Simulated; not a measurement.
# TmBi3O4, r2SCAN: a self-consistent calculation at fixed positions

Program: an electronic-structure code (development build), plane waves with its own PAW datasets. The cell is a known structure type with other elements put in, then strained and with its atoms displaced. It was generated, and needn't be a real material.

## Input

Lengths are in Å, energies in eV and positions fractional. Keys for the starting density, mixing and convergence are left out.

```yaml
crystal:
  lattice:
    - [3.73199, -0.007134, -0.004051]
    - [-0.007134, 3.783104, 0.002381]
    - [-0.009608, 0.005648, 8.899578]
  atoms:
    - { symbol: Tm, position: [0.047419, 0.995079, 0.006832] }
    - { symbol: Bi, position: [0.551206, 0.463961, 0.726566] }
    - { symbol: Bi, position: [0.536527, 0.523191, 0.273136] }
    - { symbol: Bi, position: [0.971628, 0.056668, 0.467406] }
    - { symbol: O, position: [0.562079, 0.044189, 0.850224] }
    - { symbol: O, position: [0.958186, 0.449614, 0.85535] }
    - { symbol: O, position: [0.480574, 0.006835, 0.147253] }
    - { symbol: O, position: [0.001987, 0.463248, 0.153306] }
kpoints:
  mp_grid: { grid: [5, 5, 2], shift: [0.0, 0.5, 0.0] }
magnetization:
  spin_polarized: false
scf:
  occupations: { method: fermi_dirac }
  lower_state_search: standard
hamiltonian:
  pseudopotentials: { kind: paw }
  xc: r2scan
basis:
  ecutwfc: 500
```

## Result

- Free energy: -52428.6141 eV per cell, -6553.5768 eV per atom (its zero depends on the PAW datasets)
- Energy extrapolated to zero smearing: -52428.4450 eV per cell
- Valence electrons: 92
- k-points at the start of the run: 26
- Spin: not polarised

Electrons near each atom are the smooth valence density's integral over a sphere (radii in Å: Tm 1.40, Bi 1.40, O 0.95). The spheres may overlap, only waves up to 11 Å⁻¹ are summed, and the values aren't ionic charges.

| Atom | Electrons |
|---|---|
| Tm 1 | 21.17 |
| Bi 2 | 13.28 |
| Bi 3 | 13.00 |
| Bi 4 | 12.96 |
| O 5 | 5.82 |
| O 6 | 5.85 |
| O 7 | 5.82 |
| O 8 | 5.81 |

Long-wave Fourier components of the smooth valence density, as its integral over the cell times exp(-iG·r), in electrons:

| h k l | d, Å | Re | Im |
|---|---|---|---|
| 0 0 1 | 8.900 | 18.1 | -3.84 |
| 0 0 2 | 4.450 | 1.90 | 2.83 |
| 0 1 0 | 3.783 | 8.15 | -7.95 |
| 1 0 0 | 3.732 | 8.27 | 4.26 |
| 0 1 1 | 3.483 | 15.3 | -0.98 |
| 0 1 -1 | 3.480 | 7.63 | 3.48 |
| 1 0 -1 | 3.444 | 13.9 | -3.38 |
| 1 0 1 | 3.439 | 6.55 | -8.12 |
| 0 0 3 | 2.966 | -1.01 | -5.95 |
| 0 1 2 | 2.884 | 37.6 | 0.96 |
| 0 1 -2 | 2.880 | 34.3 | -1.59 |
| 1 0 -2 | 2.862 | 38.9 | -9.64 |
| 1 0 2 | 2.856 | 30.9 | -5.65 |
| 1 -1 0 | 2.662 | 15.9 | -4.27 |

This state isn't known to be the ground state.
